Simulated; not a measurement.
# Dy4N4, PBE: a self-consistent calculation at fixed positions

Program: an electronic-structure code (development build), plane waves with its own PAW datasets. The cell is strained, with displaced atoms. It was generated, and needn't be a real material.

## Input

Lengths are in Å, energies in eV and positions fractional. Keys for the starting density, mixing and convergence are left out.

```yaml
crystal:
  lattice:
    - [-4.822013, 0.004947, 0.050165]
    - [-0.050165, 0.002608, 4.831839]
    - [-2.441036, 4.897089, 2.443611]
  atoms:
    - { symbol: Dy, position: [0.943387, 0.979389, 0.003947] }
    - { symbol: Dy, position: [0.509335, 0.488808, 0.012662] }
    - { symbol: Dy, position: [0.186325, 0.741635, 0.490753] }
    - { symbol: Dy, position: [0.683925, 0.275286, 0.486927] }
    - { symbol: "N", position: [0.170011, 0.273718, 0.521195] }
    - { symbol: "N", position: [0.786119, 0.753381, 0.449579] }
    - { symbol: "N", position: [0.017285, 0.540972, 0.940451] }
    - { symbol: "N", position: [0.480772, 0.996362, 0.050761] }
kpoints:
  mp_grid: { grid: [4, 4, 4], shift: [0.0, 0.5, 0.0] }
magnetization:
  spin_polarized: false
scf:
  occupations: { method: fermi_dirac }
  lower_state_search: "off"
hamiltonian:
  pseudopotentials: { kind: paw }
  xc: pbe
basis:
  ecutwfc: 420
```

## Result

- Free energy: -43952.2407 eV per cell, -5494.0301 eV per atom (its zero depends on the PAW datasets)
- Energy extrapolated to zero smearing: -43951.0012 eV per cell
- Valence electrons: 100
- k-points at the start of the run: 32
- Spin: not polarised

Electrons near each atom are the smooth valence density's integral over a sphere (radii in Å: Dy 1.40, N 1.02). The spheres may overlap, only waves up to 11 Å⁻¹ are summed, and the values aren't ionic charges.

| Atom | Electrons |
|---|---|
| Dy 1 | 18.30 |
| Dy 2 | 18.09 |
| Dy 3 | 18.48 |
| Dy 4 | 18.05 |
| N 5 | 4.82 |
| N 6 | 4.91 |
| N 7 | 4.83 |
| N 8 | 4.88 |

Long-wave Fourier components of the smooth valence density, as its integral over the cell times exp(-iG·r), in electrons:

| h k l | d, Å | Re | Im |
|---|---|---|---|
| 0 0 1 | 4.893 | -0.25 | -4.60 |
| 0 1 1 | 4.334 | 5.19 | 0.04 |
| 0 1 0 | 4.330 | -3.79 | 2.38 |
| 1 0 1 | 4.328 | -1.40 | 9.30 |
| 1 0 0 | 4.321 | 1.98 | 5.66 |
| 1 1 1 | 3.449 | 1.02 | -4.39 |
| 1 -1 0 | 3.378 | 1.77 | -10.2 |
| 1 1 2 | 2.822 | 31.8 | 13.6 |
| 1 1 0 | 2.816 | 32.7 | 14.5 |
| 1 -1 1 | 2.781 | 31.8 | 9.04 |
| 1 -1 -1 | 2.779 | 34.2 | 10.2 |
| 0 1 2 | 2.705 | -5.25 | -1.90 |
| 1 0 2 | 2.704 | -1.73 | 9.06 |
| 0 1 -1 | 2.702 | 2.13 | 2.89 |

This state isn't known to be the ground state.
